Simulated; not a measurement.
# Ho2Ag2, PBE +U: a self-consistent calculation at fixed positions

Program: an electronic-structure code (development build), plane waves with its own PAW datasets. The cell is strained, with displaced atoms. It was generated, and needn't be a real material.

## Input

Lengths are in Å, energies in eV and positions fractional. Keys for the starting density, mixing and convergence are left out.

```yaml
crystal:
  lattice:
    - [3.774518, 0.041232, -3.72146]
    - [0.088036, 3.706553, 0.046804]
    - [3.467554, 0.13484, 3.414496]
  atoms:
    - { symbol: Ho, position: [0.971274, 0.460716, 0.553113], spin: 4.0 }
    - { symbol: Ho, position: [0.526419, 0.468322, 0.994488], spin: -4.0 }
    - { symbol: Ag, position: [0.991804, 0.007153, 0.050945] }
    - { symbol: Ag, position: [0.498071, 0.082541, 0.471809] }
kpoints:
  mp_grid: { grid: [4, 5, 4], shift: [0.5, 0.5, 0.5] }
magnetization:
  spin_polarized: true
scf:
  occupations: { method: fermi_dirac }
hamiltonian:
  pseudopotentials: { kind: paw }
  xc: pbe
  hubbard:
    projectors: all-electron-ortho-atomic
    sites: [{ species: Ho, l: f, u_eff: 4.63 }]
basis:
  ecutwfc: 420
```

## Result

- Free energy: -37819.1278 eV per cell, -9454.7820 eV per atom (its zero depends on the PAW datasets)
- Energy extrapolated to zero smearing: -37819.0325 eV per cell
- Valence electrons: 80
- k-points at the start of the run: 40
- Spin: collinear
- Total spin moment of the cell: about 0.0 μB

Electrons near each atom are the smooth valence density's integral over a sphere (radii in Å: Ho 1.40, Ag 1.40). The spheres may overlap, only waves up to 11 Å⁻¹ are summed, and the values aren't ionic charges. The spin moments are the program's own, from other spheres that don't overlap.

| Atom | Electrons | Spin moment, μB |
|---|---|---|
| Ho 1 | 18.84 | 3.71 |
| Ho 2 | 18.86 | -3.73 |
| Ag 3 | 18.13 | 0.00 |
| Ag 4 | 18.17 | 0.00 |

Long-wave Fourier components of the smooth valence density, as its integral over the cell times exp(-iG·r), in electrons:

| h k l | d, Å | Re | Im |
|---|---|---|---|
| 1 0 0 | 5.300 | -0.06 | 6.77 |
| 0 0 1 | 4.861 | 0.37 | -1.68 |
| 0 1 0 | 3.702 | -2.84 | -14.6 |
| 1 0 1 | 3.608 | -2.13 | 3.19 |
| 1 0 -1 | 3.557 | -0.56 | -1.57 |
| 1 1 0 | 3.057 | 2.84 | 1.13 |
| 0 1 1 | 3.024 | 0.24 | -4.52 |
| 1 -1 0 | 3.014 | 0.83 | -9.09 |
| 0 1 -1 | 2.873 | 0.47 | 16.1 |
| 1 1 1 | 2.651 | 46.1 | -5.22 |
| 2 0 0 | 2.650 | 45.7 | 1.78 |
| 1 -1 -1 | 2.603 | 43.5 | 6.91 |
| 1 1 -1 | 2.529 | 39.1 | 4.73 |
| 1 -1 1 | 2.522 | 40.9 | -3.74 |

This state isn't known to be the ground state. An open f shell has many self-consistent states, and a run often ends in a higher one.
